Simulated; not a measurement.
# Ag2Se2K2, a composed functional: a self-consistent calculation at fixed positions

Program: an electronic-structure code (development build), plane waves with its own PAW datasets. The cell is strained, with displaced atoms. It was generated, and needn't be a real material.

## Input

Lengths are in Å, energies in eV and positions fractional. Keys for the starting density, mixing and convergence are left out.

```yaml
crystal:
  lattice:
    - [4.347923, -0.048789, -0.089163]
    - [-0.048789, 4.639897, 0.148913]
    - [-0.149723, 0.250055, 7.39149]
  atoms:
    - { symbol: Ag, position: [0.967352, 0.991709, 0.954374] }
    - { symbol: Ag, position: [0.509679, 0.481958, 0.964409] }
    - { symbol: Se, position: [0.019901, 0.486873, 0.19133] }
    - { symbol: Se, position: [0.510158, 0.014303, 0.76274] }
    - { symbol: K, position: [0.026352, 0.504159, 0.657458] }
    - { symbol: K, position: [0.525727, 0.067317, 0.398675] }
kpoints:
  mp_grid: { grid: [4, 4, 3], shift: [0.5, 0.5, 0.5] }
magnetization:
  spin_polarized: false
scf:
  occupations: { method: fermi_dirac, width: 0.0114 }
  lower_state_search: "off"
hamiltonian:
  pseudopotentials: { kind: paw }
  xc: { exchange: r2scan, correlation: pbe }
basis:
  ecutwfc: 500
```

## Result

- Free energy: -29251.3303 eV per cell, -4875.2217 eV per atom (its zero depends on the PAW datasets)
- Energy extrapolated to zero smearing: -29251.3303 eV per cell
- Valence electrons: 88
- k-points at the start of the run: 24
- Spin: not polarised

Electrons near each atom are the smooth valence density's integral over a sphere (radii in Å: Ag 1.40, Se 1.40, K 1.40). The spheres may overlap, only waves up to 11 Å⁻¹ are summed, and the values aren't ionic charges.

| Atom | Electrons |
|---|---|
| Ag 1 | 18.09 |
| Ag 2 | 18.02 |
| Se 3 | 15.05 |
| Se 4 | 15.29 |
| K 5 | 7.90 |
| K 6 | 7.93 |

Long-wave Fourier components of the smooth valence density, as the integral over the cell of the density times exp(-iG·r), in electrons:

| h k l | d, Å | Re | Im |
|---|---|---|---|
| 0 0 1 | 7.375 | 30.1 | 11.7 |
| 0 1 0 | 4.631 | -0.53 | -5.93 |
| 1 0 0 | 4.345 | -0.38 | 3.24 |
| 0 1 1 | 4.043 | -6.30 | 17.7 |
| 0 1 -1 | 3.812 | -3.51 | -16.1 |
| 1 0 -1 | 3.810 | 6.40 | 17.7 |
| 0 0 2 | 3.688 | 2.82 | 7.89 |
| 1 0 1 | 3.680 | 2.57 | -11.6 |
| 1 -1 0 | 3.200 | -6.91 | 1.15 |
| 1 1 0 | 3.138 | -6.23 | 10.1 |
| 1 -1 -1 | 3.019 | 25.4 | -2.96 |
| 0 1 2 | 2.981 | 1.83 | 19.5 |
| 1 1 1 | 2.904 | 23.4 | 5.22 |
| 1 1 -1 | 2.872 | 26.1 | -2.71 |

This state isn't known to be the ground state.
